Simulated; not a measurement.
# N4V4, a composed functional: a self-consistent calculation at fixed positions

Program: an electronic-structure code (development build), plane waves with its own PAW datasets. The cell is a known structure type with other elements put in, at an estimated volume. It was generated, and needn't be a real material.

## Input

Lengths are in Å, energies in eV and positions fractional. Keys for the starting density, mixing and convergence are left out.

```yaml
crystal:
  lattice:
    - [4.877628, 0.0, 0.0]
    - [0.0, 2.757935, 0.0]
    - [0.0, 0.0, 4.853465]
  atoms:
    - { symbol: "N", position: [0.22, 0.25, 0.42] }
    - { symbol: "N", position: [0.28, 0.75, 0.92] }
    - { symbol: "N", position: [0.72, 0.25, 0.08] }
    - { symbol: "N", position: [0.78, 0.75, 0.58] }
    - { symbol: V, position: [0.01, 0.25, 0.81] }
    - { symbol: V, position: [0.49, 0.75, 0.31] }
    - { symbol: V, position: [0.51, 0.25, 0.69] }
    - { symbol: V, position: [0.99, 0.75, 0.19] }
kpoints:
  mp_grid: { grid: [2, 4, 2], shift: [0, 0, 0] }
magnetization:
  spin_polarized: false
scf:
  occupations: { method: fermi_dirac }
hamiltonian:
  pseudopotentials: { kind: paw }
  xc: { exchange: pbe, correlation: pbe, exx: { coeff: 0.417 } }
basis:
  ecutwfc: 420
```

## Result

The hybrid ran on the mesh above. Its free energy and density were then corrected to a 4×6×4 mesh, by adding the change that a PBE run showed between the two meshes.

- Free energy: -13185.6912 eV per cell, -1648.2114 eV per atom (its zero depends on the PAW datasets)
- Valence electrons: 72
- k-points at the start of the run: 12
- Spin: not polarised

Electrons near each atom are the smooth valence density's integral over a sphere (radii in Å: N 1.02, V 1.40). The spheres may overlap, only waves up to 11 Å⁻¹ are summed, and the values aren't ionic charges.

| Atom | Electrons |
|---|---|
| N 1 | 5.20 |
| N 2 | 5.20 |
| N 3 | 5.20 |
| N 4 | 5.20 |
| V 5 | 13.71 |
| V 6 | 13.71 |
| V 7 | 13.71 |
| V 8 | 13.71 |

Long-wave Fourier components of the smooth valence density, as its integral over the cell times exp(-iG·r), in electrons:

| h k l | d, Å | Re | Im |
|---|---|---|---|
| 1 0 1 | 3.440 | 11.1 | 0.00 |
| 1 0 -1 | 3.440 | 11.1 | 0.00 |
| 2 0 0 | 2.439 | 17.3 | 0.00 |
| 0 0 2 | 2.427 | -14.1 | 0.00 |
| 0 1 1 | 2.398 | 20.2 | 0.00 |
| 0 1 -1 | 2.398 | -20.2 | 0.00 |
| 2 0 1 | 2.179 | 1.28 | 0.00 |
| 2 0 -1 | 2.179 | -1.28 | 0.00 |
| 1 0 2 | 2.173 | 8.87 | 0.00 |
| 1 0 -2 | 2.173 | -8.87 | 0.00 |
| 1 1 1 | 2.152 | 7.65 | 0.00 |
| 1 1 -1 | 2.152 | 7.65 | 0.00 |
| 1 -1 1 | 2.152 | -7.65 | 0.00 |
| 1 -1 -1 | 2.152 | -7.65 | 0.00 |

This state isn't known to be the ground state.
